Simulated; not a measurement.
# Ta5As4P, r2SCAN: a self-consistent calculation at fixed positions

Program: an electronic-structure code (development build), plane waves with its own PAW datasets. The cell is a crystal's, with a point defect. It was generated, and needn't be a real material.

## Input

Lengths are in Å, energies in eV and positions fractional. Keys for the starting density, mixing and convergence are left out.

```yaml
crystal:
  lattice:
    - [-0.069597, 0.075207, 3.524587]
    - [4.961541, -5.026315, 1.555459]
    - [5.227625, 5.222802, -1.75428]
  atoms:
    - { symbol: Ta, position: [0.9907, 0.994888, 0.993245] }
    - { symbol: As, position: [0.313257, 0.778395, 0.340285] }
    - { symbol: As, position: [0.000543, 0.654789, 0.766652] }
    - { symbol: As, position: [0.68319, 0.246169, 0.668863] }
    - { symbol: As, position: [0.937539, 0.349972, 0.245012] }
    - { symbol: Ta, position: [0.371794, 0.93409, 0.660783] }
    - { symbol: Ta, position: [0.312713, 0.324082, 0.938707] }
    - { symbol: Ta, position: [0.600624, 0.055926, 0.324439] }
    - { symbol: Ta, position: [0.679397, 0.66608, 0.063955] }
    - { symbol: P, position: [0.706996, 0.494416, 0.482978] }
kpoints:
  mp_grid: { grid: [5, 3, 3], shift: [0.0, 0.5, 0.5] }
magnetization:
  spin_polarized: false
scf:
  occupations: { method: fermi_dirac }
hamiltonian:
  pseudopotentials: { kind: paw }
  xc: r2scan
total_charge: -2
basis:
  ecutwfc: 500
```

## Result

- Free energy: -69908.5721 eV per cell, -6990.8572 eV per atom (its zero depends on the PAW datasets)
- Energy extrapolated to zero smearing: -69908.4743 eV per cell
- Valence electrons: 132
- k-points at the start of the run: 23
- Spin: not polarised

Electrons near each atom are the smooth valence density's integral over a sphere (radii in Å: Ta 1.40, As 1.40, P 1.39). The spheres may overlap, only waves up to 11 Å⁻¹ are summed, and the values aren't ionic charges.

| Atom | Electrons |
|---|---|
| Ta 1 | 11.26 |
| As 2 | 14.62 |
| As 3 | 14.43 |
| As 4 | 14.46 |
| As 5 | 14.50 |
| Ta 6 | 11.25 |
| Ta 7 | 11.27 |
| Ta 8 | 11.30 |
| Ta 9 | 11.27 |
| P 10 | 4.84 |

Long-wave Fourier components of the smooth valence density, as its integral over the cell times exp(-iG·r), in electrons:

| h k l | d, Å | Re | Im |
|---|---|---|---|
| 0 0 1 | 7.391 | 4.88 | -0.32 |
| 0 1 0 | 7.104 | 4.35 | 0.57 |
| 0 1 -1 | 5.156 | -7.96 | 0.62 |
| 0 1 1 | 5.089 | -5.60 | -1.11 |
| 0 0 2 | 3.696 | -19.3 | 2.53 |
| 0 2 0 | 3.552 | -15.9 | 4.46 |
| 1 0 0 | 3.376 | 1.68 | 5.33 |
| 1 0 -1 | 3.369 | 12.6 | -2.24 |
| 0 1 -2 | 3.296 | 11.8 | 0.55 |
| 1 1 -1 | 3.288 | 12.9 | 5.62 |
| 1 1 0 | 3.286 | 2.45 | -5.33 |
| 0 1 2 | 3.261 | -2.70 | 1.91 |
| 0 2 -1 | 3.218 | -7.38 | -0.89 |
| 0 2 1 | 3.185 | 13.1 | -5.62 |

This state isn't known to be the ground state.
